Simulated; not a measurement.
# Cr2BiB2, a composed functional: a self-consistent calculation at fixed positions

Program: an electronic-structure code (development build), plane waves with its own PAW datasets. The cell is a known structure type with other elements put in, at an estimated volume. It was generated, and needn't be a real material.

## Input

Lengths are in Å, energies in eV and positions fractional. Keys for the starting density, mixing and convergence are left out.

```yaml
crystal:
  lattice:
    - [3.224195, 0.0, 0.0]
    - [1.612097, -6.065356, 0.0]
    - [0.0, 0.0, -3.257344]
  atoms:
    - { symbol: Cr, position: [0.14686, 0.70628, 0.0] }
    - { symbol: Cr, position: [0.85314, 0.29372, 0.0] }
    - { symbol: Bi, position: [0.5, 0.0, 0.5] }
    - { symbol: B, position: [0.29401, 0.41198, 0.5] }
    - { symbol: B, position: [0.70599, 0.58802, 0.5] }
kpoints:
  mp_grid: { grid: [6, 3, 6], shift: [0.0, 0.0, 0.0] }
magnetization:
  spin_polarized: false
scf:
  occupations: { method: fermi_dirac }
  lower_state_search: "off"
hamiltonian:
  pseudopotentials: { kind: paw }
  xc: { exchange: r2scan, correlation: pbesol }
basis:
  ecutwfc: 500
```

## Result

- Free energy: -19509.5388 eV per cell, -3901.9078 eV per atom (its zero depends on the PAW datasets)
- Energy extrapolated to zero smearing: -19509.4861 eV per cell
- Valence electrons: 49
- k-points at the start of the run: 40
- Spin: not polarised

Electrons near each atom are the smooth valence density's integral over a sphere (radii in Å: Cr 1.40, Bi 1.40, B 1.15). The spheres may overlap, only waves up to 11 Å⁻¹ are summed, and the values aren't ionic charges.

| Atom | Electrons |
|---|---|
| Cr 1 | 13.42 |
| Cr 2 | 13.42 |
| Bi 3 | 13.07 |
| B 4 | 2.87 |
| B 5 | 2.87 |

Long-wave Fourier components of the smooth valence density, as its integral over the cell times exp(-iG·r), in electrons:

| h k l | d, Å | Re | Im |
|---|---|---|---|
| 0 1 0 | 6.065 | 1.48 | 0.00 |
| 0 0 1 | 3.257 | 8.17 | 0.00 |
| 1 0 0 | 3.116 | 2.61 | 0.00 |
| 1 1 0 | 3.116 | 2.61 | 0.00 |
| 0 2 0 | 3.033 | -6.87 | 0.00 |
| 0 1 1 | 2.870 | -10.3 | 0.00 |
| 0 1 -1 | 2.870 | -10.3 | 0.00 |
| 1 2 0 | 2.521 | -20.2 | 0.00 |
| 1 -1 0 | 2.521 | -20.2 | 0.00 |
| 1 0 1 | 2.252 | 14.7 | 0.00 |
| 1 0 -1 | 2.252 | 14.7 | 0.00 |
| 1 1 1 | 2.252 | 14.7 | 0.00 |
| 1 1 -1 | 2.252 | 14.7 | 0.00 |
| 0 2 1 | 2.220 | -18.4 | 0.00 |

This state isn't known to be the ground state.
